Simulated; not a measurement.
# Ge2ZrS2, PBE0 with spin-orbit coupling: a self-consistent calculation at fixed positions

Program: an electronic-structure code (development build), plane waves with its own PAW datasets. The cell is a crystal's, with a point defect. It was generated, and needn't be a real material.

## Input

Lengths are in Å, energies in eV and positions fractional. Keys for the starting density, mixing and convergence are left out.

```yaml
crystal:
  lattice:
    - [3.537617, -0.038825, 0.030366]
    - [-0.038825, 3.531567, -0.048206]
    - [0.067293, -0.106827, 7.920865]
  atoms:
    - { symbol: Ge, position: [0.973748, 0.00235, 0.018639] }
    - { symbol: Ge, position: [0.498361, 0.534125, 0.006425] }
    - { symbol: Zr, position: [0.543201, 0.940745, 0.71102] }
    - { symbol: S, position: [0.030469, 0.541303, 0.616195] }
    - { symbol: S, position: [0.539503, 0.003837, 0.380798] }
kpoints:
  mp_grid: { grid: [3, 3, 1], shift: [0, 0, 0] }
magnetization:
  noncollinear: true
  spin_orbit: true
scf:
  occupations: { method: fermi_dirac, width: 0.0186 }
hamiltonian:
  pseudopotentials: { kind: paw_fr }
  xc: pbe0
basis:
  ecutwfc: 420
```

## Result

The hybrid ran on the mesh above. Its free energy and density were then corrected to a 5×5×3 mesh, by adding the change that a PBE run showed between the two meshes.

- Free energy: -14580.5206 eV per cell, -2916.1041 eV per atom (its zero depends on the PAW datasets)
- Valence electrons: 52
- k-points at the start of the run: 5
- Spin: spinor wavefunctions, with every site's spin moment under 0.01 μB

Electrons near each atom are the smooth valence density's integral over a sphere (radii in Å: Ge 1.40, Zr 1.40, S 1.32). The spheres may overlap, only waves up to 11 Å⁻¹ are summed, and the values aren't ionic charges.

| Atom | Electrons |
|---|---|
| Ge 1 | 13.06 |
| Ge 2 | 13.13 |
| Zr 3 | 10.19 |
| S 4 | 5.50 |
| S 5 | 5.02 |

Long-wave Fourier components of the smooth valence density, as its integral over the cell times exp(-iG·r), in electrons:

| h k l | d, Å | Re | Im |
|---|---|---|---|
| 0 0 1 | 7.918 | 15.6 | 8.07 |
| 0 0 2 | 3.959 | 15.6 | -6.81 |
| 1 0 0 | 3.537 | -6.77 | 3.68 |
| 0 1 0 | 3.530 | 6.74 | 5.48 |
| 0 1 -1 | 3.257 | 1.49 | -0.20 |
| 1 0 1 | 3.249 | 0.56 | -1.85 |
| 1 0 -1 | 3.209 | 1.82 | 3.88 |
| 0 1 1 | 3.192 | -4.08 | 2.01 |
| 0 1 -2 | 2.671 | -5.72 | -0.28 |
| 1 0 2 | 2.659 | 4.00 | -2.81 |
| 0 0 3 | 2.639 | 23.1 | -7.68 |
| 1 0 -2 | 2.616 | 3.70 | 3.07 |
| 0 1 2 | 2.600 | -2.38 | 0.43 |
| 1 -1 0 | 2.526 | 9.63 | 6.55 |

This state isn't known to be the ground state.
